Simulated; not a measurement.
# Se2Pt, r2SCAN: a self-consistent calculation at fixed positions

Program: an electronic-structure code (development build), plane waves with its own PAW datasets. The system is an isolated atom, molecule or cluster in a periodic box.

## Input

Lengths are in Å, energies in eV and positions fractional. Keys for the starting density, mixing and convergence are left out.

```yaml
crystal:
  lattice:
    - [16.267584, 0.0, 0.0]
    - [0.0, 16.267584, 0.0]
    - [0.0, 0.0, 16.267584]
  atoms:
    - { symbol: Se, position: [0.5, 0.5, 0.5] }
    - { symbol: Pt, position: [0.41993961, 0.561776088, 0.579704853] }
    - { symbol: Se, position: [0.33987922, 0.623552176, 0.659409705] }
kpoints:
  mp_grid: { grid: [1, 1, 1], shift: [0.0, 0.0, 0.0] }
magnetization:
  spin_polarized: false
scf:
  occupations: { method: fermi_dirac }
  lower_state_search: "off"
hamiltonian:
  pseudopotentials: { kind: paw }
  xc: r2scan
basis:
  ecutwfc: 500
```

## Result

- Free energy: -23489.5992 eV per cell, -7829.8664 eV per atom (its zero depends on the PAW datasets)
- Energy extrapolated to zero smearing: -23489.5990 eV per cell
- Valence electrons: 50
- k-points at the start of the run: 1
- Spin: not polarised

Electrons near each atom are the smooth valence density's integral over a sphere (radii in Å: Se 1.40, Pt 1.40). The spheres may overlap, only waves up to 11 Å⁻¹ are summed, and the values aren't ionic charges.

| Atom | Electrons |
|---|---|
| Se 1 | 15.23 |
| Pt 2 | 17.40 |
| Se 3 | 15.23 |

Long-wave Fourier components of the smooth valence density, as its integral over the cell times exp(-iG·r), in electrons:

| h k l | d, Å | Re | Im |
|---|---|---|---|
| 0 0 1 | 16.268 | -39.7 | 21.7 |
| 0 1 0 | 16.268 | -43.3 | 17.7 |
| 1 0 0 | 16.268 | -39.6 | -21.8 |
| 0 1 1 | 11.503 | 23.2 | -28.7 |
| 0 1 -1 | 11.503 | 47.8 | 5.41 |
| 1 0 1 | 11.503 | 48.3 | 0.11 |
| 1 0 -1 | 11.503 | 18.3 | 28.7 |
| 1 1 0 | 11.503 | 47.8 | 5.51 |
| 1 -1 0 | 11.503 | 23.1 | 28.7 |
| 1 1 1 | 9.392 | -41.9 | 17.0 |
| 1 1 -1 | 9.392 | -34.2 | -24.2 |
| 1 -1 1 | 9.392 | -41.8 | -17.2 |
| 1 -1 -1 | 9.392 | -4.01 | -22.2 |
| 0 0 2 | 8.134 | 17.7 | -27.7 |

This state isn't known to be the ground state.
